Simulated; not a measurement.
# Cu2C4Rb2, PBEsol with spin-orbit coupling: a self-consistent calculation at fixed positions

Program: an electronic-structure code (development build), plane waves with its own PAW datasets. The cell is strained, with displaced atoms. It was generated, and needn't be a real material.

## Input

Lengths are in Å, energies in eV and positions fractional. Keys for the starting density, mixing and convergence are left out.

```yaml
crystal:
  lattice:
    - [4.961752, -0.016639, -0.039164]
    - [-0.016639, 5.065591, -0.034937]
    - [-0.065866, -0.058757, 8.378924]
  atoms:
    - { symbol: Cu, position: [0.501257, 0.519155, 0.996459], spin: 1, spin_axis: [-0.00786, -0.00701, 0.99994] }
    - { symbol: Cu, position: [0.498305, 0.483509, 0.495315], spin: 1, spin_axis: [-0.00786, -0.00701, 0.99994] }
    - { symbol: C, position: [0.097565, 0.502748, 0.500196] }
    - { symbol: C, position: [0.500793, 0.124013, 0.993236] }
    - { symbol: C, position: [0.860408, 0.481126, 0.489402] }
    - { symbol: C, position: [0.496206, 0.868455, 0.995013] }
    - { symbol: Rb, position: [0.987585, 0.994503, 0.242859] }
    - { symbol: Rb, position: [0.014125, 0.004573, 0.746262] }
kpoints:
  mp_grid: { grid: [4, 4, 2], shift: [0.5, 0.5, 0.0] }
magnetization:
  noncollinear: true
  spin_orbit: true
scf:
  occupations: { method: fermi_dirac, width: 0.0943 }
hamiltonian:
  pseudopotentials: { kind: paw_fr }
  xc: pbesol
basis:
  ecutwfc: 420
```

## Result

- Free energy: -20596.2475 eV per cell, -2574.5309 eV per atom (its zero depends on the PAW datasets)
- Energy extrapolated to zero smearing: -20596.2475 eV per cell
- Valence electrons: 72
- k-points at the start of the run: 32
- Spin: spinor wavefunctions, with every site's spin moment under 0.01 μB

Electrons near each atom are the smooth valence density's integral over a sphere (radii in Å: Cu 1.40, C 1.06, Rb 1.40). The spheres may overlap, only waves up to 11 Å⁻¹ are summed, and the values aren't ionic charges.

| Atom | Electrons |
|---|---|
| Cu 1 | 18.88 |
| Cu 2 | 18.85 |
| C 3 | 4.39 |
| C 4 | 4.09 |
| C 5 | 4.53 |
| C 6 | 4.27 |
| Rb 7 | 7.44 |
| Rb 8 | 7.44 |

Long-wave Fourier components of the smooth valence density, as its integral over the cell times exp(-iG·r), in electrons:

| h k l | d, Å | Re | Im |
|---|---|---|---|
| 0 0 1 | 8.377 | 0.14 | -0.09 |
| 0 1 0 | 5.065 | -23.1 | 0.10 |
| 1 0 0 | 4.961 | -23.0 | 0.48 |
| 0 1 -1 | 4.362 | 10.7 | 3.65 |
| 0 1 1 | 4.308 | 11.2 | 4.63 |
| 1 0 -1 | 4.299 | -11.9 | -0.09 |
| 1 0 1 | 4.239 | -9.58 | -0.58 |
| 0 0 2 | 4.189 | 33.5 | 1.76 |
| 1 -1 0 | 3.556 | 32.8 | -0.07 |
| 1 1 0 | 3.532 | 33.3 | -1.07 |
| 1 1 -1 | 3.280 | -0.93 | -2.95 |
| 1 -1 -1 | 3.275 | 0.20 | 3.63 |
| 1 -1 1 | 3.272 | 0.78 | 3.39 |
| 0 1 -2 | 3.250 | -40.7 | 2.32 |

This state isn't known to be the ground state.
